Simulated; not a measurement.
# V2As2, r2SCAN +U: a self-consistent calculation at fixed positions

Program: an electronic-structure code (development build), plane waves with its own PAW datasets. The cell is a known structure type with other elements put in, at an estimated volume. It was generated, and needn't be a real material.

## Input

Lengths are in Å, energies in eV and positions fractional. Keys for the starting density, mixing and convergence are left out.

```yaml
crystal:
  lattice:
    - [2.57525804, 2.57525804, 0.0]
    - [-2.57525804, 2.57525804, 0.0]
    - [0.0, 0.0, 5.15051607]
  atoms:
    - { symbol: V, position: [0.0, 0.0, 0.0], spin: 2.0 }
    - { symbol: V, position: [0.5, 0.5, 0.5], spin: 2.0 }
    - { symbol: As, position: [0.0, 0.0, 0.5] }
    - { symbol: As, position: [0.5, 0.5, 0.0] }
kpoints:
  mp_grid: { grid: [5, 5, 4], shift: [0.5, 0.5, 0.5] }
magnetization:
  spin_polarized: true
scf:
  occupations: { method: gaussian, width: 0.0169 }
hamiltonian:
  pseudopotentials: { kind: paw }
  xc: r2scan
  hubbard:
    projectors: all-electron-ortho-atomic
    sites: [{ species: V, l: d, u_eff: 5.55 }]
basis:
  ecutwfc: 500
```

## Result

- Free energy: -15558.2820 eV per cell, -3889.5705 eV per atom (its zero depends on the PAW datasets)
- Energy extrapolated to zero smearing: -15558.2820 eV per cell
- Valence electrons: 56
- k-points at the start of the run: 50 (the crystal's symmetry wasn't imposed)
- Spin: collinear
- Total spin moment of the cell: about 4.3 μB

Electrons near each atom are the smooth valence density's integral over a sphere (radii in Å: V 1.40, As 1.40). The spheres may overlap, only waves up to 11 Å⁻¹ are summed, and the values aren't ionic charges. The spin moments are the program's own, from other spheres that don't overlap.

| Atom | Electrons | Spin moment, μB |
|---|---|---|
| V 1 | 12.08 | 2.31 |
| V 2 | 12.08 | 2.31 |
| As 3 | 14.46 | -0.28 |
| As 4 | 14.46 | -0.28 |

Long-wave Fourier components of the smooth valence density, as the integral over the cell of the density times exp(-iG·r), in electrons:

| h k l | d, Å | Re | Im |
|---|---|---|---|
| 0 1 1 | 2.974 | -3.63 | 0.00 |
| 0 1 -1 | 2.974 | -3.63 | 0.00 |
| 1 0 1 | 2.974 | -3.63 | 0.00 |
| 1 0 -1 | 2.974 | -3.63 | 0.00 |
| 1 1 0 | 2.575 | 32.8 | 0.00 |
| 1 -1 0 | 2.575 | 32.8 | 0.00 |
| 0 0 2 | 2.575 | 33.0 | 0.00 |
| 1 1 1 | 2.303 | 0.13 | 0.00 |
| 1 1 -1 | 2.303 | 0.12 | 0.00 |
| 1 -1 1 | 2.303 | -0.13 | 0.00 |
| 1 -1 -1 | 2.303 | -0.13 | 0.00 |
| 0 2 0 | 1.821 | 23.1 | 0.00 |
| 2 0 0 | 1.821 | 23.1 | 0.00 |
| 1 1 2 | 1.821 | 23.2 | 0.00 |

This state isn't known to be the ground state.
